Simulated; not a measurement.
# Br2V, r2SCAN: a self-consistent calculation at fixed positions

Program: an electronic-structure code (development build), plane waves with its own PAW datasets. The cell is a known structure type with other elements put in, at an estimated volume. It was generated, and needn't be a real material.

## Input

Lengths are in Å, energies in eV and positions fractional. Keys for the starting density, mixing and convergence are left out.

```yaml
crystal:
  lattice:
    - [3.57754144, 0.0, 0.0]
    - [-1.78877122, 3.09824553, 0.0]
    - [0.0, 0.0, 6.39994536]
  atoms:
    - { symbol: Br, position: [0.3333, 0.6667, 0.25] }
    - { symbol: Br, position: [0.6667, 0.3333, 0.75] }
    - { symbol: V, position: [0.0, 0.0, 0.0] }
kpoints:
  mp_grid: { grid: [6, 6, 3], shift: [0.0, 0.0, 0.5] }
magnetization:
  spin_polarized: false
scf:
  occupations: { method: fermi_dirac }
  lower_state_search: "off"
hamiltonian:
  pseudopotentials: { kind: paw }
  xc: r2scan
basis:
  ecutwfc: 500
```

## Result

- Free energy: -8504.7761 eV per cell, -2834.9254 eV per atom (its zero depends on the PAW datasets)
- Energy extrapolated to zero smearing: -8504.7142 eV per cell
- Valence electrons: 27
- k-points at the start of the run: 34
- Spin: not polarised

Electrons near each atom are the smooth valence density's integral over a sphere (radii in Å: Br 1.40, V 1.40). The spheres may overlap, only waves up to 11 Å⁻¹ are summed, and the values aren't ionic charges.

| Atom | Electrons |
|---|---|
| Br 1 | 6.18 |
| Br 2 | 6.18 |
| V 3 | 11.94 |

Long-wave Fourier components of the smooth valence density, as its integral over the cell times exp(-iG·r), in electrons:

| h k l | d, Å | Re | Im |
|---|---|---|---|
| 0 0 1 | 6.400 | 11.5 | 0.00 |
| 0 0 2 | 3.200 | 2.27 | 0.00 |
| 0 1 0 | 3.098 | 5.49 | 0.00 |
| 1 0 0 | 3.098 | 5.49 | 0.00 |
| 1 -1 0 | 3.098 | 5.49 | 0.00 |
| 0 1 1 | 2.789 | 12.1 | 0.00 |
| 0 1 -1 | 2.789 | 3.60 | 0.00 |
| 1 0 1 | 2.789 | 3.60 | 0.00 |
| 1 0 -1 | 2.789 | 12.1 | 0.00 |
| 1 -1 1 | 2.789 | 12.1 | 0.00 |
| 1 -1 -1 | 2.789 | 3.60 | 0.00 |
| 0 1 2 | 2.226 | 7.72 | 0.00 |
| 0 1 -2 | 2.226 | 7.69 | 0.00 |
| 1 0 2 | 2.226 | 7.69 | 0.00 |

This state isn't known to be the ground state.
